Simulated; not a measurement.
# V2Be4, HSE06: a self-consistent calculation at fixed positions

Program: an electronic-structure code (development build), plane waves with its own PAW datasets. The cell is a known structure type with other elements put in, at an estimated volume. It was generated, and needn't be a real material.

## Input

Lengths are in Å, energies in eV and positions fractional. Keys for the starting density, mixing and convergence are left out.

```yaml
crystal:
  lattice:
    - [0.0, 3.131059, 3.131059]
    - [3.131059, 0.0, 3.131059]
    - [3.131059, 3.131059, 0.0]
  atoms:
    - { symbol: V, position: [0.0, 0.0, 0.0] }
    - { symbol: V, position: [0.25, 0.25, 0.25] }
    - { symbol: Be, position: [0.625, 0.625, 0.625] }
    - { symbol: Be, position: [0.125, 0.625, 0.625] }
    - { symbol: Be, position: [0.625, 0.625, 0.125] }
    - { symbol: Be, position: [0.625, 0.125, 0.625] }
kpoints:
  mp_grid: { grid: [3, 3, 3], shift: [0, 0, 0] }
magnetization:
  spin_polarized: false
scf:
  occupations: { method: fermi_dirac, width: 0.0568 }
hamiltonian:
  pseudopotentials: { kind: paw }
  xc: hse06
basis:
  ecutwfc: 420
```

## Result

The hybrid ran on the mesh above. Its free energy and density were then corrected to a 5×5×5 mesh, by adding the change that a PBE run showed between the two meshes.

- Free energy: -6194.5025 eV per cell, -1032.4171 eV per atom (its zero depends on the PAW datasets)
- Valence electrons: 34
- k-points at the start of the run: 4
- Spin: not polarised

Electrons near each atom are the smooth valence density's integral over a sphere (radii in Å: V 1.40, Be 1.31). The spheres may overlap, only waves up to 11 Å⁻¹ are summed, and the values aren't ionic charges.

| Atom | Electrons |
|---|---|
| V 1 | 12.26 |
| V 2 | 12.26 |
| Be 3 | 2.32 |
| Be 4 | 2.32 |
| Be 5 | 2.32 |
| Be 6 | 2.32 |

Long-wave Fourier components of the smooth valence density, as the integral over the cell of the density times exp(-iG·r), in electrons:

| h k l | d, Å | Re | Im |
|---|---|---|---|
| 0 0 1 | 3.615 | 8.10 | -8.10 |
| 0 1 0 | 3.615 | 8.10 | -8.10 |
| 1 0 0 | 3.615 | 8.10 | -8.10 |
| 1 1 1 | 3.615 | 8.10 | 8.10 |
| 1 2 1 | 2.214 | 12.5 | 0.00 |
| 2 1 1 | 2.214 | 12.5 | 0.00 |
| 0 1 -1 | 2.214 | 12.5 | 0.00 |
| 1 0 -1 | 2.214 | 12.5 | 0.00 |
| 1 1 2 | 2.214 | 12.5 | 0.00 |
| 1 -1 0 | 2.214 | 12.5 | 0.00 |
| 0 1 2 | 1.888 | 5.23 | 5.23 |
| 0 2 1 | 1.888 | 5.23 | 5.23 |
| 1 0 2 | 1.888 | 5.23 | 5.23 |
| 1 1 -1 | 1.888 | 5.23 | -5.23 |

This state isn't known to be the ground state.
